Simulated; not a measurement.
# Tl2Al2Sr3, a composed functional: a self-consistent calculation at fixed positions

Program: an electronic-structure code (development build), plane waves with its own PAW datasets. The cell is a known structure type with other elements put in, at an estimated volume. It was generated, and needn't be a real material.

## Input

Lengths are in Å, energies in eV and positions fractional. Keys for the starting density, mixing and convergence are left out.

```yaml
crystal:
  lattice:
    - [0.0, 0.0, 5.003173]
    - [4.51844, 0.0, 0.0]
    - [2.25922, 10.015961, -2.501587]
  atoms:
    - { symbol: Tl, position: [0.3584, 0.6416, 0.7168] }
    - { symbol: Tl, position: [0.6416, 0.3584, 0.2832] }
    - { symbol: Al, position: [0.4351, 0.0649, 0.8702] }
    - { symbol: Al, position: [0.5649, 0.9351, 0.1298] }
    - { symbol: Sr, position: [0.0, 0.5, 0.0] }
    - { symbol: Sr, position: [0.1832, 0.8168, 0.3664] }
    - { symbol: Sr, position: [0.8168, 0.1832, 0.6336] }
kpoints:
  mp_grid: { grid: [3, 3, 1], shift: [0, 0, 0] }
magnetization:
  spin_polarized: false
scf:
  occupations: { method: gaussian, width: 0.0722 }
hamiltonian:
  pseudopotentials: { kind: paw }
  xc: { exchange: pbe, correlation: pbe, exx: { coeff: 0.444 } }
basis:
  ecutwfc: 420
```

## Result

The hybrid ran on the mesh above. Its free energy and density were then corrected to a 4×4×2 mesh, by adding the change that a PBE run showed between the two meshes.

- Free energy: -34614.5636 eV per cell, -4944.9377 eV per atom (its zero depends on the PAW datasets)
- Valence electrons: 62
- k-points at the start of the run: 5
- Spin: not polarised

Electrons near each atom are the smooth valence density's integral over a sphere (radii in Å: Tl 1.40, Al 1.40, Sr 1.40). The spheres may overlap, only waves up to 11 Å⁻¹ are summed, and the values aren't ionic charges.

| Atom | Electrons |
|---|---|
| Tl 1 | 11.44 |
| Tl 2 | 11.44 |
| Al 3 | 1.99 |
| Al 4 | 1.99 |
| Sr 5 | 7.95 |
| Sr 6 | 7.96 |
| Sr 7 | 7.96 |

Long-wave Fourier components of the smooth valence density, as its integral over the cell times exp(-iG·r), in electrons:

| h k l | d, Å | Re | Im |
|---|---|---|---|
| 0 0 1 | 10.016 | -4.47 | 0.00 |
| 0 0 2 | 5.008 | -13.3 | 0.00 |
| 1 0 0 | 4.854 | -3.08 | 0.00 |
| 1 0 -1 | 4.854 | -3.08 | 0.00 |
| 0 1 0 | 4.408 | -10.6 | 0.00 |
| 0 1 1 | 4.408 | -10.6 | 0.00 |
| 1 0 -2 | 4.004 | 9.69 | 0.00 |
| 1 0 1 | 4.004 | 9.69 | 0.00 |
| 0 1 2 | 3.742 | -0.64 | 0.00 |
| 0 1 -1 | 3.742 | -0.63 | 0.00 |
| 1 1 0 | 3.353 | 19.2 | 0.00 |
| 1 -1 -1 | 3.353 | 19.2 | 0.00 |
| 0 0 3 | 3.339 | 21.6 | 0.00 |
| 1 1 -1 | 3.180 | -15.4 | 0.00 |

This state isn't known to be the ground state.
